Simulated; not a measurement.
# SnMnCl6, PBE: a self-consistent calculation at fixed positions

Program: an electronic-structure code (development build), plane waves with its own PAW datasets. The cell is a known structure type with other elements put in, then strained and with its atoms displaced. It was generated, and needn't be a real material.

## Input

Lengths are in Å, energies in eV and positions fractional. Keys for the starting density, mixing and convergence are left out.

```yaml
crystal:
  lattice:
    - [3.400825, 5.397627, -0.097671]
    - [-3.403887, 5.399395, -0.102071]
    - [0.004853, -3.69945, 5.95163]
  atoms:
    - { symbol: Sn, position: [0.99733, 0.007357, 0.010588], spin: 0.6 }
    - { symbol: Mn, position: [0.489683, 0.511852, 0.498753], spin: -1.44 }
    - { symbol: Cl, position: [0.40824, 0.816583, 0.244853], spin: 0.6 }
    - { symbol: Cl, position: [0.023987, 0.418509, 0.24613], spin: 0.6 }
    - { symbol: Cl, position: [0.810823, 0.018819, 0.243771], spin: 0.6 }
    - { symbol: Cl, position: [0.585121, 0.187654, 0.752631], spin: 0.6 }
    - { symbol: Cl, position: [0.975465, 0.57498, 0.741574], spin: 0.6 }
    - { symbol: Cl, position: [0.183077, 0.983018, 0.753201], spin: 0.6 }
kpoints:
  mp_grid: { grid: [4, 4, 3], shift: [0.5, 0.0, 0.5] }
magnetization:
  spin_polarized: true
scf:
  occupations: { method: fermi_dirac, width: 0.0109 }
  lower_state_search: "off"
hamiltonian:
  pseudopotentials: { kind: paw }
  xc: pbe
basis:
  ecutwfc: 420
```

## Result

- Free energy: -16405.6842 eV per cell, -2050.7105 eV per atom (its zero depends on the PAW datasets)
- Valence electrons: 71
- Spin: collinear
- Total spin moment of the cell: about -5.0 μB

Electrons near each atom are the smooth valence density's integral over a sphere (radii in Å: Sn 1.40, Mn 1.40, Cl 1.28). The spheres may overlap, only waves up to 11 Å⁻¹ are summed, and the values aren't ionic charges. The spin moments are the program's own, from other spheres that don't overlap.

| Atom | Electrons | Spin moment, μB |
|---|---|---|
| Sn 1 | 12.20 | 0.00 |
| Mn 2 | 13.33 | -4.64 |
| Cl 3 | 6.18 | -0.02 |
| Cl 4 | 6.20 | -0.01 |
| Cl 5 | 6.20 | -0.01 |
| Cl 6 | 6.16 | -0.02 |
| Cl 7 | 6.15 | -0.02 |
| Cl 8 | 6.17 | -0.02 |

Long-wave Fourier components of the smooth valence density, as its integral over the cell times exp(-iG·r), in electrons:

| h k l | d, Å | Re | Im |
|---|---|---|---|
| 0 0 1 | 5.882 | -0.95 | -0.80 |
| 1 0 0 | 5.442 | 4.54 | -0.74 |
| 0 1 0 | 5.441 | 4.29 | 0.10 |
| 1 1 -1 | 5.212 | 3.83 | 0.55 |
| 0 1 -1 | 4.867 | 20.0 | -0.71 |
| 1 0 -1 | 4.860 | 20.2 | 1.51 |
| 1 1 0 | 4.532 | 19.4 | -0.57 |
| 1 1 -2 | 3.477 | 22.1 | 0.26 |
| 1 0 1 | 3.471 | 21.5 | 0.38 |
| 0 1 1 | 3.468 | 23.0 | -2.03 |
| 1 -1 0 | 3.402 | 8.63 | 2.01 |
| 1 2 -1 | 3.181 | 9.33 | -1.09 |
| 2 1 -1 | 3.180 | 8.36 | 0.68 |
| 0 1 -2 | 3.036 | -6.30 | 1.58 |

This state isn't known to be the ground state.
